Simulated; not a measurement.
# Ca2Se2O8, PBE: a self-consistent calculation at fixed positions

Program: an electronic-structure code (development build), plane waves with its own PAW datasets. The cell is a known structure type with other elements put in, at an estimated volume. It was generated, and needn't be a real material.

## Input

Lengths are in Å, energies in eV and positions fractional. Keys for the starting density, mixing and convergence are left out.

```yaml
crystal:
  lattice:
    - [-3.629014, 0.0, 3.264893]
    - [0.0, -7.248791, 0.0]
    - [3.629014, 0.0, 3.264893]
  atoms:
    - { symbol: Ca, position: [0.3434, 0.75, 0.3434] }
    - { symbol: Ca, position: [0.6566, 0.25, 0.6566] }
    - { symbol: Se, position: [0.1581, 0.25, 0.1581] }
    - { symbol: Se, position: [0.8419, 0.75, 0.8419] }
    - { symbol: O, position: [0.8539, 0.25, 0.1989] }
    - { symbol: O, position: [0.1989, 0.25, 0.8539] }
    - { symbol: O, position: [0.8011, 0.75, 0.1461] }
    - { symbol: O, position: [0.1461, 0.75, 0.8011] }
    - { symbol: O, position: [0.301, 0.4171, 0.301] }
    - { symbol: O, position: [0.301, 0.0829, 0.301] }
    - { symbol: O, position: [0.699, 0.5829, 0.699] }
    - { symbol: O, position: [0.699, 0.9171, 0.699] }
kpoints:
  mp_grid: { grid: [4, 3, 4], shift: [0.5, 0.0, 0.5] }
magnetization:
  spin_polarized: false
scf:
  occupations: { method: gaussian, width: 0.0146 }
  lower_state_search: "off"
hamiltonian:
  pseudopotentials: { kind: paw }
  xc: pbe
basis:
  ecutwfc: 420
```

## Result

- Free energy: -19107.2512 eV per cell, -1592.2709 eV per atom (its zero depends on the PAW datasets)
- Energy extrapolated to zero smearing: -19107.2512 eV per cell
- Valence electrons: 100
- k-points at the start of the run: 12
- Spin: not polarised

Electrons near each atom are the smooth valence density's integral over a sphere (radii in Å: Ca 1.40, Se 1.40, O 0.95). The spheres may overlap, only waves up to 11 Å⁻¹ are summed, and the values aren't ionic charges.

| Atom | Electrons |
|---|---|
| Ca 1 | 8.32 |
| Ca 2 | 8.32 |
| Se 3 | 20.68 |
| Se 4 | 20.68 |
| O 5 | 6.01 |
| O 6 | 6.01 |
| O 7 | 6.01 |
| O 8 | 6.01 |
| O 9 | 6.02 |
| O 10 | 6.02 |
| O 11 | 6.02 |
| O 12 | 6.02 |

Long-wave Fourier components of the smooth valence density, as the integral over the cell of the density times exp(-iG·r), in electrons:

| h k l | d, Å | Re | Im |
|---|---|---|---|
| 0 0 1 | 4.854 | 9.14 | 0.00 |
| 1 0 0 | 4.854 | 9.14 | 0.00 |
| 0 1 1 | 4.034 | -20.5 | 0.00 |
| 0 1 -1 | 4.034 | 20.5 | 0.00 |
| 1 1 0 | 4.034 | -20.5 | 0.00 |
| 1 -1 0 | 4.034 | 20.5 | 0.00 |
| 1 0 -1 | 3.629 | 44.8 | 0.00 |
| 0 2 0 | 3.624 | -45.8 | 0.00 |
| 1 0 1 | 3.265 | -10.8 | 0.00 |
| 1 1 1 | 2.977 | -29.8 | 0.00 |
| 1 -1 1 | 2.977 | 29.8 | 0.00 |
| 0 2 1 | 2.904 | -16.2 | 0.00 |
| 0 2 -1 | 2.904 | -16.2 | 0.00 |
| 1 2 0 | 2.904 | -16.2 | 0.00 |

This state isn't known to be the ground state.
